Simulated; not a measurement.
# P2O8CaNi2, a composed functional: a self-consistent calculation at fixed positions

Program: an electronic-structure code (development build), plane waves with its own PAW datasets. The cell is a known structure type with other elements put in, at an estimated volume. It was generated, and needn't be a real material.

## Input

Lengths are in Å, energies in eV and positions fractional. Keys for the starting density, mixing and convergence are left out.

```yaml
crystal:
  lattice:
    - [2.533342, 4.387865, 0.0]
    - [-2.533342, 4.387865, 0.0]
    - [0.0, -2.925246, 7.504142]
  atoms:
    - { symbol: P, position: [0.42458, 0.42458, 0.27374] }
    - { symbol: P, position: [0.57542, 0.57542, 0.72626] }
    - { symbol: O, position: [0.34994, 0.34994, 0.04982] }
    - { symbol: O, position: [0.65006, 0.65006, 0.95018] }
    - { symbol: Ca, position: [0.0, 0.0, 0.0] }
    - { symbol: O, position: [0.87865, 0.56535, 0.65895] }
    - { symbol: O, position: [0.21495, 0.87865, 0.65895] }
    - { symbol: O, position: [0.56535, 0.21495, 0.65895] }
    - { symbol: O, position: [0.12135, 0.43465, 0.34105] }
    - { symbol: O, position: [0.78505, 0.12135, 0.34105] }
    - { symbol: O, position: [0.43465, 0.78505, 0.34105] }
    - { symbol: Ni, position: [0.16957, 0.16957, 0.50871] }
    - { symbol: Ni, position: [0.83043, 0.83043, 0.49129] }
kpoints:
  mp_grid: { grid: [4, 4, 3], shift: [0.0, 0.0, 0.0] }
magnetization:
  spin_polarized: false
scf:
  occupations: { method: fermi_dirac }
  lower_state_search: "off"
hamiltonian:
  pseudopotentials: { kind: paw }
  xc:
    exchange: { pbe: { weight: 1.0, kappa: 0.463, mu: 0.1999 } }
    correlation: lyp
basis:
  ecutwfc: 420
```

## Result

- Free energy: -19479.4253 eV per cell, -1498.4173 eV per atom (its zero depends on the PAW datasets)
- Energy extrapolated to zero smearing: -19479.2420 eV per cell
- Valence electrons: 104
- k-points at the start of the run: 26
- Spin: not polarised

Electrons near each atom are the smooth valence density's integral over a sphere (radii in Å: P 1.39, O 0.95, Ca 1.40, Ni 1.38). The spheres may overlap, only waves up to 11 Å⁻¹ are summed, and the values aren't ionic charges.

| Atom | Electrons |
|---|---|
| P 1 | 6.44 |
| P 2 | 6.44 |
| O 3 | 5.63 |
| O 4 | 5.63 |
| Ca 5 | 8.12 |
| O 6 | 5.66 |
| O 7 | 5.66 |
| O 8 | 5.66 |
| O 9 | 5.66 |
| O 10 | 5.66 |
| O 11 | 5.66 |
| Ni 12 | 17.65 |
| Ni 13 | 17.65 |

Long-wave Fourier components of the smooth valence density, as its integral over the cell times exp(-iG·r), in electrons:

| h k l | d, Å | Re | Im |
|---|---|---|---|
| 0 0 1 | 7.504 | -34.0 | 0.00 |
| 1 1 -1 | 4.307 | 11.1 | 0.00 |
| 0 1 0 | 4.307 | 11.1 | 0.00 |
| 1 0 0 | 4.307 | 11.1 | 0.00 |
| 0 1 -1 | 4.088 | -8.82 | 0.00 |
| 1 0 -1 | 4.088 | -8.82 | 0.00 |
| 1 1 0 | 4.088 | -8.82 | 0.00 |
| 0 0 2 | 3.752 | 27.2 | 0.00 |
| 1 1 -2 | 3.461 | -16.5 | 0.00 |
| 0 1 1 | 3.461 | -16.5 | 0.00 |
| 1 0 1 | 3.461 | -16.5 | 0.00 |
| 0 1 -2 | 3.142 | 22.8 | 0.00 |
| 1 0 -2 | 3.142 | 22.8 | 0.00 |
| 1 1 1 | 3.142 | 22.8 | 0.00 |

This state isn't known to be the ground state.
